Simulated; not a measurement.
# Zn12F23N, r2SCAN: a self-consistent calculation at fixed positions

Program: an electronic-structure code (development build), plane waves with its own PAW datasets. The cell is a crystal's, with a point defect. It was generated, and needn't be a real material.

## Input

Lengths are in Å, energies in eV and positions fractional. Keys for the starting density, mixing and convergence are left out.

```yaml
crystal:
  lattice:
    - [4.69766254, 4.69766254, 0.0]
    - [-4.69766254, 4.69766254, 0.0]
    - [0.0, 0.0, 9.30137183]
  atoms:
    - { symbol: Zn, position: [0.0, 0.0, 0.0] }
    - { symbol: Zn, position: [0.0, 0.0, 0.333333333] }
    - { symbol: Zn, position: [0.0, 0.0, 0.666666667] }
    - { symbol: Zn, position: [0.5, 0.5, 0.0] }
    - { symbol: Zn, position: [0.5, 0.5, 0.333333333] }
    - { symbol: Zn, position: [0.5, 0.5, 0.666666667] }
    - { symbol: Zn, position: [0.5, 0.0, 0.166666667] }
    - { symbol: Zn, position: [0.5, 0.0, 0.5] }
    - { symbol: Zn, position: [0.5, 0.0, 0.833333333] }
    - { symbol: Zn, position: [0.0, 0.5, 0.166666667] }
    - { symbol: Zn, position: [0.0, 0.5, 0.5] }
    - { symbol: Zn, position: [0.0, 0.5, 0.833333333] }
    - { symbol: F, position: [0.304, 0.0, 0.0] }
    - { symbol: F, position: [0.304, 0.0, 0.333333333] }
    - { symbol: F, position: [0.304, 0.0, 0.666666667] }
    - { symbol: F, position: [0.804, 0.5, 0.0] }
    - { symbol: F, position: [0.804, 0.5, 0.333333333] }
    - { symbol: F, position: [0.804, 0.5, 0.666666667] }
    - { symbol: F, position: [0.696, 0.0, 0.0] }
    - { symbol: F, position: [0.696, 0.0, 0.333333333] }
    - { symbol: F, position: [0.696, 0.0, 0.666666667] }
    - { symbol: F, position: [0.196, 0.5, 0.0] }
    - { symbol: F, position: [0.196, 0.5, 0.333333333] }
    - { symbol: F, position: [0.196, 0.5, 0.666666667] }
    - { symbol: F, position: [0.5, 0.696, 0.166666667] }
    - { symbol: F, position: [0.5, 0.696, 0.5] }
    - { symbol: F, position: [0.5, 0.696, 0.833333333] }
    - { symbol: F, position: [0.0, 0.196, 0.166666667] }
    - { symbol: F, position: [0.0, 0.196, 0.5] }
    - { symbol: F, position: [0.0, 0.196, 0.833333333] }
    - { symbol: F, position: [0.5, 0.304, 0.166666667] }
    - { symbol: F, position: [0.5, 0.304, 0.5] }
    - { symbol: F, position: [0.5, 0.304, 0.833333333] }
    - { symbol: F, position: [0.0, 0.804, 0.166666667] }
    - { symbol: F, position: [0.0, 0.804, 0.5] }
    - { symbol: "N", position: [0.0, 0.804, 0.833333333], spin: 2.0 }
kpoints:
  mp_grid: { grid: [3, 3, 2], shift: [0.5, 0.5, 0.5] }
magnetization:
  spin_polarized: true
scf:
  occupations: { method: gaussian, width: 0.042 }
hamiltonian:
  pseudopotentials: { kind: paw }
  xc: r2scan
basis:
  ecutwfc: 500
```

## Result

- Free energy: -58936.2706 eV per cell, -1637.1186 eV per atom (its zero depends on the PAW datasets)
- Energy extrapolated to zero smearing: -58936.2706 eV per cell
- Valence electrons: 310
- k-points at the start of the run: 4
- Spin: collinear

Electrons near each atom are the smooth valence density's integral over a sphere (radii in Å: Zn 1.40, F 0.96, N 1.02). The spheres may overlap, only waves up to 11 Å⁻¹ are summed, and the values aren't ionic charges. The spin moments are the program's own, from other spheres that don't overlap.

| Atom | Electrons | Spin moment, μB |
|---|---|---|
| Zn 1 | 11.71 | 0.06 |
| Zn 2 | 11.63 | 0.00 |
| Zn 3 | 11.71 | 0.06 |
| Zn 4 | 11.64 | 0.00 |
| Zn 5 | 11.63 | 0.00 |
| Zn 6 | 11.64 | 0.00 |
| Zn 7 | 11.63 | 0.00 |
| Zn 8 | 11.63 | 0.00 |
| Zn 9 | 11.64 | 0.00 |
| Zn 10 | 11.63 | 0.00 |
| Zn 11 | 11.63 | 0.00 |
| Zn 12 | 11.78 | 0.01 |
| F 13 | 6.77 | 0.02 |
| F 14 | 6.78 | 0.00 |
| F 15 | 6.77 | 0.02 |
| F 16 | 6.78 | 0.01 |
| F 17 | 6.77 | 0.00 |
| F 18 | 6.78 | 0.01 |
| F 19 | 6.77 | 0.02 |
| F 20 | 6.78 | 0.00 |
| F 21 | 6.77 | 0.02 |
| F 22 | 6.78 | 0.01 |
| F 23 | 6.77 | 0.00 |
| F 24 | 6.78 | 0.01 |
| F 25 | 6.77 | 0.00 |
| F 26 | 6.77 | 0.00 |
| F 27 | 6.77 | 0.00 |
| F 28 | 6.77 | 0.00 |
| F 29 | 6.77 | 0.00 |
| F 30 | 6.78 | 0.01 |
| F 31 | 6.77 | 0.00 |
| F 32 | 6.77 | 0.00 |
| F 33 | 6.77 | 0.00 |
| F 34 | 6.77 | 0.02 |
| F 35 | 6.77 | 0.02 |
| N 36 | 4.52 | 1.30 |

Long-wave Fourier components of the smooth valence density, as its integral over the cell times exp(-iG·r), in electrons:

| h k l | d, Å | Re | Im |
|---|---|---|---|
| 0 0 1 | 9.301 | -1.00 | -1.74 |
| 0 1 0 | 6.644 | -0.78 | -1.97 |
| 1 0 0 | 6.644 | -2.05 | 0.00 |
| 0 1 1 | 5.406 | 1.35 | -1.64 |
| 0 1 -1 | 5.406 | -2.09 | -0.35 |
| 1 0 1 | 5.406 | -1.02 | -1.76 |
| 1 0 -1 | 5.406 | -1.02 | 1.76 |
| 1 1 0 | 4.698 | -0.75 | -1.99 |
| 1 -1 0 | 4.698 | -0.75 | 1.99 |
| 0 0 2 | 4.651 | 1.03 | -1.78 |
| 1 1 1 | 4.193 | 1.37 | -1.63 |
| 1 1 -1 | 4.193 | -2.10 | -0.37 |
| 1 -1 1 | 4.193 | -2.10 | 0.37 |
| 1 -1 -1 | 4.193 | 1.37 | 1.63 |

This state isn't known to be the ground state.
